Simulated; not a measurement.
# Cd6Hg2, r2SCAN: a self-consistent calculation at fixed positions

Program: an electronic-structure code (development build), plane waves with its own PAW datasets. The cell is a slab in vacuum. It was generated, and needn't be a real material.

## Input

Lengths are in Å, energies in eV and positions fractional. Keys for the starting density, mixing and convergence are left out.

```yaml
crystal:
  lattice:
    - [8.399961, 0.0, 0.0]
    - [-0.049053, 5.944687, 0.0]
    - [0.0, 0.0, 20.41731303]
  atoms:
    - { symbol: Cd, position: [0.054396, 0.998115, 0.48637925] }
    - { symbol: Cd, position: [0.445426, 0.775784, 0.41631335] }
    - { symbol: Cd, position: [0.312011, 0.005473, 0.5805177] }
    - { symbol: Cd, position: [0.437564, 0.260887, 0.42173347] }
    - { symbol: Cd, position: [0.822357, 0.516465, 0.47384081] }
    - { symbol: Cd, position: [0.558439, 0.507217, 0.58368665] }
    - { symbol: Hg, position: [0.669312, 0.02923, 0.52345807] }
    - { symbol: Hg, position: [0.190953, 0.51848, 0.53093049] }
kpoints:
  mp_grid: { grid: [2, 3, 1], shift: [0.5, 0.0, 0.0] }
magnetization:
  spin_polarized: false
scf:
  occupations: { method: gaussian, width: 0.0256 }
  lower_state_search: "off"
hamiltonian:
  pseudopotentials: { kind: paw }
  xc: r2scan
efield:
  axis: 3
  dipole_correction: true
basis:
  ecutwfc: 500
```

## Result

- Free energy: -77261.0896 eV per cell, -9657.6362 eV per atom (its zero depends on the PAW datasets)
- Energy extrapolated to zero smearing: -77261.0896 eV per cell
- Valence electrons: 160
- k-points at the start of the run: 3
- Spin: not polarised

Electrons near each atom are the smooth valence density's integral over a sphere (radii in Å: Cd 1.40, Hg 1.40). The spheres may overlap, only waves up to 11 Å⁻¹ are summed, and the values aren't ionic charges.

| Atom | Electrons |
|---|---|
| Cd 1 | 18.61 |
| Cd 2 | 18.61 |
| Cd 3 | 18.62 |
| Cd 4 | 18.61 |
| Cd 5 | 18.59 |
| Cd 6 | 18.60 |
| Hg 7 | 18.53 |
| Hg 8 | 18.52 |

Long-wave Fourier components of the smooth valence density, as its integral over the cell times exp(-iG·r), in electrons:

| h k l | d, Å | Re | Im |
|---|---|---|---|
| 0 0 1 | 20.417 | -147 | 2.05 |
| 0 0 2 | 10.209 | 113 | -3.63 |
| 1 0 0 | 8.400 | -36.1 | -14.6 |
| 1 0 1 | 7.768 | 30.0 | 13.5 |
| 1 0 -1 | 7.768 | 26.7 | 9.74 |
| 0 0 3 | 6.806 | -67.8 | 4.44 |
| 1 0 2 | 6.486 | -11.3 | -6.20 |
| 1 0 -2 | 6.486 | -4.25 | -0.94 |
| 0 1 0 | 5.945 | 1.56 | 0.88 |
| 0 1 1 | 5.708 | -1.09 | -1.16 |
| 0 1 -1 | 5.708 | -2.50 | 0.06 |
| 1 0 3 | 5.288 | -12.8 | -5.20 |
| 1 0 -3 | 5.288 | -24.1 | -8.39 |
| 0 1 2 | 5.137 | 1.41 | 0.43 |

This state isn't known to be the ground state.
